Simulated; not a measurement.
# As4Nb5Pd4, PBE: a self-consistent calculation at fixed positions

Program: an electronic-structure code (development build), plane waves with its own PAW datasets. The cell is strained, with displaced atoms. It was generated, and needn't be a real material.

## Input

Lengths are in Å, energies in eV and positions fractional. Keys for the starting density, mixing and convergence are left out.

```yaml
crystal:
  lattice:
    - [-0.020094, -0.000957, 3.77246]
    - [5.324871, -5.219595, 1.859836]
    - [5.456811, 5.331441, -1.915263]
  atoms:
    - { symbol: As, position: [0.256198, 0.814229, 0.321716] }
    - { symbol: As, position: [0.066012, 0.680786, 0.8165] }
    - { symbol: As, position: [0.74037, 0.174279, 0.678833] }
    - { symbol: As, position: [0.938842, 0.312894, 0.181657] }
    - { symbol: Nb, position: [0.383878, 0.917926, 0.69248] }
    - { symbol: Nb, position: [0.309522, 0.316027, 0.936005] }
    - { symbol: Nb, position: [0.610259, 0.074358, 0.303747] }
    - { symbol: Nb, position: [0.712257, 0.679499, 0.078639] }
    - { symbol: Pd, position: [0.11356, 0.293674, 0.513154] }
    - { symbol: Pd, position: [0.371084, 0.495374, 0.2879] }
    - { symbol: Pd, position: [0.890863, 0.707014, 0.487761] }
    - { symbol: Pd, position: [0.574799, 0.521163, 0.693142] }
    - { symbol: Nb, position: [0.019594, 0.989815, 0.996703] }
kpoints:
  mp_grid: { grid: [5, 3, 3], shift: [0.0, 0.5, 0.0] }
magnetization:
  spin_polarized: false
scf:
  occupations: { method: fermi_dirac }
  lower_state_search: "off"
hamiltonian:
  pseudopotentials: { kind: paw }
  xc: pbe
basis:
  ecutwfc: 420
```

## Result

- Free energy: -70083.4853 eV per cell, -5391.0373 eV per atom (its zero depends on the PAW datasets)
- Energy extrapolated to zero smearing: -70083.3756 eV per cell
- Valence electrons: 197
- k-points at the start of the run: 23
- Spin: not polarised

Electrons near each atom are the smooth valence density's integral over a sphere (radii in Å: As 1.40, Nb 1.40, Pd 1.40). The spheres may overlap, only waves up to 11 Å⁻¹ are summed, and the values aren't ionic charges.

| Atom | Electrons |
|---|---|
| As 1 | 14.65 |
| As 2 | 14.61 |
| As 3 | 14.50 |
| As 4 | 14.60 |
| Nb 5 | 11.28 |
| Nb 6 | 11.21 |
| Nb 7 | 11.24 |
| Nb 8 | 11.25 |
| Pd 9 | 17.53 |
| Pd 10 | 17.63 |
| Pd 11 | 17.62 |
| Pd 12 | 17.53 |
| Nb 13 | 11.32 |

Long-wave Fourier components of the smooth valence density, as its integral over the cell times exp(-iG·r), in electrons:

| h k l | d, Å | Re | Im |
|---|---|---|---|
| 0 0 1 | 7.620 | -19.2 | -1.21 |
| 0 1 0 | 7.461 | -19.3 | 3.05 |
| 0 1 1 | 5.390 | 3.22 | 0.21 |
| 0 1 -1 | 5.274 | 6.26 | -2.47 |
| 0 0 2 | 3.810 | -18.8 | -3.93 |
| 0 2 0 | 3.731 | -19.6 | -3.10 |
| 1 0 -1 | 3.572 | 12.0 | 1.89 |
| 1 1 -1 | 3.552 | 8.93 | -2.54 |
| 1 0 0 | 3.552 | 9.65 | -5.06 |
| 1 1 0 | 3.549 | 7.45 | 3.51 |
| 0 1 2 | 3.423 | -9.84 | 0.58 |
| 0 2 1 | 3.380 | 25.4 | 2.39 |
| 0 1 -2 | 3.364 | 24.8 | -4.27 |
| 0 2 -1 | 3.322 | -5.27 | 1.27 |

This state isn't known to be the ground state.
